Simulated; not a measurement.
# Lu4I6, PBE: a self-consistent calculation at fixed positions

Program: an electronic-structure code (development build), plane waves with its own PAW datasets. The cell is a known structure type with other elements put in, then strained and with its atoms displaced. It was generated, and needn't be a real material.

## Input

Lengths are in Å, energies in eV and positions fractional. Keys for the starting density, mixing and convergence are left out.

```yaml
crystal:
  lattice:
    - [4.35073, -0.060348, 0.049762]
    - [2.273274, -7.074602, -0.030895]
    - [-0.122565, -0.084677, -11.045653]
  atoms:
    - { symbol: Lu, position: [0.745353, 0.507373, 0.749723] }
    - { symbol: Lu, position: [0.26646, 0.505365, 0.248584] }
    - { symbol: Lu, position: [0.983788, 0.003897, 0.003288] }
    - { symbol: Lu, position: [0.955982, 0.997846, 0.505461] }
    - { symbol: I, position: [0.349966, 0.2928, 0.940273] }
    - { symbol: I, position: [0.649378, 0.720741, 0.434004] }
    - { symbol: I, position: [0.643261, 0.727296, 0.063113] }
    - { symbol: I, position: [0.361741, 0.269362, 0.566708] }
    - { symbol: I, position: [0.123921, 0.814962, 0.751973] }
    - { symbol: I, position: [0.897325, 0.177248, 0.241386] }
kpoints:
  mp_grid: { grid: [5, 3, 2], shift: [0.0, 0.5, 0.5] }
magnetization:
  spin_polarized: false
scf:
  occupations: { method: fermi_dirac }
  lower_state_search: "off"
hamiltonian:
  pseudopotentials: { kind: paw }
  xc: pbe
basis:
  ecutwfc: 420
```

## Result

- Free energy: -104011.7510 eV per cell, -10401.1751 eV per atom (its zero depends on the PAW datasets)
- Energy extrapolated to zero smearing: -104011.5702 eV per cell
- Valence electrons: 202
- k-points at the start of the run: 15
- Spin: not polarised

Electrons near each atom are the smooth valence density's integral over a sphere (radii in Å: Lu 1.40, I 1.40). The spheres may overlap, only waves up to 11 Å⁻¹ are summed, and the values aren't ionic charges.

| Atom | Electrons |
|---|---|
| Lu 1 | 22.73 |
| Lu 2 | 22.70 |
| Lu 3 | 22.90 |
| Lu 4 | 22.91 |
| I 5 | 15.12 |
| I 6 | 15.12 |
| I 7 | 15.13 |
| I 8 | 15.13 |
| I 9 | 15.17 |
| I 10 | 15.15 |

Long-wave Fourier components of the smooth valence density, as its integral over the cell times exp(-iG·r), in electrons:

| h k l | d, Å | Re | Im |
|---|---|---|---|
| 0 0 1 | 11.043 | 1.66 | 0.10 |
| 0 1 0 | 7.042 | 2.04 | 2.14 |
| 0 1 1 | 5.981 | -5.47 | -1.64 |
| 0 1 -1 | 5.894 | 3.08 | -0.44 |
| 0 0 2 | 5.521 | 11.2 | -4.60 |
| 0 1 2 | 4.379 | 61.0 | -6.26 |
| 0 1 -2 | 4.311 | 66.4 | 1.63 |
| 1 1 0 | 4.188 | 30.7 | 6.91 |
| 1 0 0 | 4.123 | 24.5 | 6.56 |
| 1 1 -1 | 3.939 | -12.4 | -1.61 |
| 1 0 -1 | 3.896 | 9.36 | -4.73 |
| 1 1 1 | 3.894 | 16.3 | -5.34 |
| 1 0 1 | 3.829 | -6.60 | -3.49 |
| 0 0 3 | 3.681 | -0.68 | 0.36 |

This state isn't known to be the ground state.
